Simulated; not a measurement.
# Ge4In4, r2SCAN: a self-consistent calculation at fixed positions

Program: an electronic-structure code (development build), plane waves with its own PAW datasets. The cell is a known structure type with other elements put in, then strained and with its atoms displaced. It was generated, and needn't be a real material.

## Input

Lengths are in Å, energies in eV and positions fractional. Keys for the starting density, mixing and convergence are left out.

```yaml
crystal:
  lattice:
    - [6.859099, 0.153968, 0.113575]
    - [0.145145, 6.233949, 0.059719]
    - [0.068863, 0.03841, 4.175471]
  atoms:
    - { symbol: Ge, position: [0.584662, 0.176118, 0.25991] }
    - { symbol: Ge, position: [0.415819, 0.810682, 0.766351] }
    - { symbol: Ge, position: [0.07521, 0.324604, 0.756865] }
    - { symbol: Ge, position: [0.950306, 0.630583, 0.272224] }
    - { symbol: In, position: [0.209516, 0.980766, 0.183981] }
    - { symbol: In, position: [0.808965, 0.013865, 0.792248] }
    - { symbol: In, position: [0.673028, 0.5295, 0.746439] }
    - { symbol: In, position: [0.306613, 0.503437, 0.277228] }
kpoints:
  mp_grid: { grid: [3, 3, 4], shift: [0.0, 0.5, 0.5] }
magnetization:
  spin_polarized: false
scf:
  occupations: { method: fermi_dirac }
  lower_state_search: "off"
hamiltonian:
  pseudopotentials: { kind: paw }
  xc: r2scan
basis:
  ecutwfc: 500
```

## Result

- Free energy: -39655.6917 eV per cell, -4956.9615 eV per atom (its zero depends on the PAW datasets)
- Energy extrapolated to zero smearing: -39655.6309 eV per cell
- Valence electrons: 108
- k-points at the start of the run: 18
- Spin: not polarised

Electrons near each atom are the smooth valence density's integral over a sphere (radii in Å: Ge 1.40, In 1.40). The spheres may overlap, only waves up to 11 Å⁻¹ are summed, and the values aren't ionic charges.

| Atom | Electrons |
|---|---|
| Ge 1 | 12.81 |
| Ge 2 | 13.04 |
| Ge 3 | 12.81 |
| Ge 4 | 12.85 |
| In 5 | 11.53 |
| In 6 | 11.48 |
| In 7 | 11.54 |
| In 8 | 11.59 |

Long-wave Fourier components of the smooth valence density, as its integral over the cell times exp(-iG·r), in electrons:

| h k l | d, Å | Re | Im |
|---|---|---|---|
| 1 0 0 | 6.851 | -0.80 | -2.87 |
| 0 1 0 | 6.228 | -3.85 | 1.08 |
| 1 1 0 | 4.716 | -2.38 | -1.70 |
| 1 -1 0 | 4.508 | -10.3 | 3.19 |
| 0 0 1 | 4.173 | 3.87 | 0.69 |
| 1 0 1 | 3.616 | -11.6 | -2.22 |
| 1 0 -1 | 3.514 | 13.1 | -0.99 |
| 0 1 1 | 3.496 | 6.36 | 2.29 |
| 0 1 -1 | 3.439 | 9.89 | -1.74 |
| 2 0 0 | 3.425 | -0.01 | -2.19 |
| 1 1 1 | 3.182 | 34.2 | -3.23 |
| 0 2 0 | 3.114 | 10.6 | -5.63 |
| 1 -1 1 | 3.076 | -30.0 | 8.43 |
| 1 1 -1 | 3.071 | -28.6 | -6.15 |

This state isn't known to be the ground state.
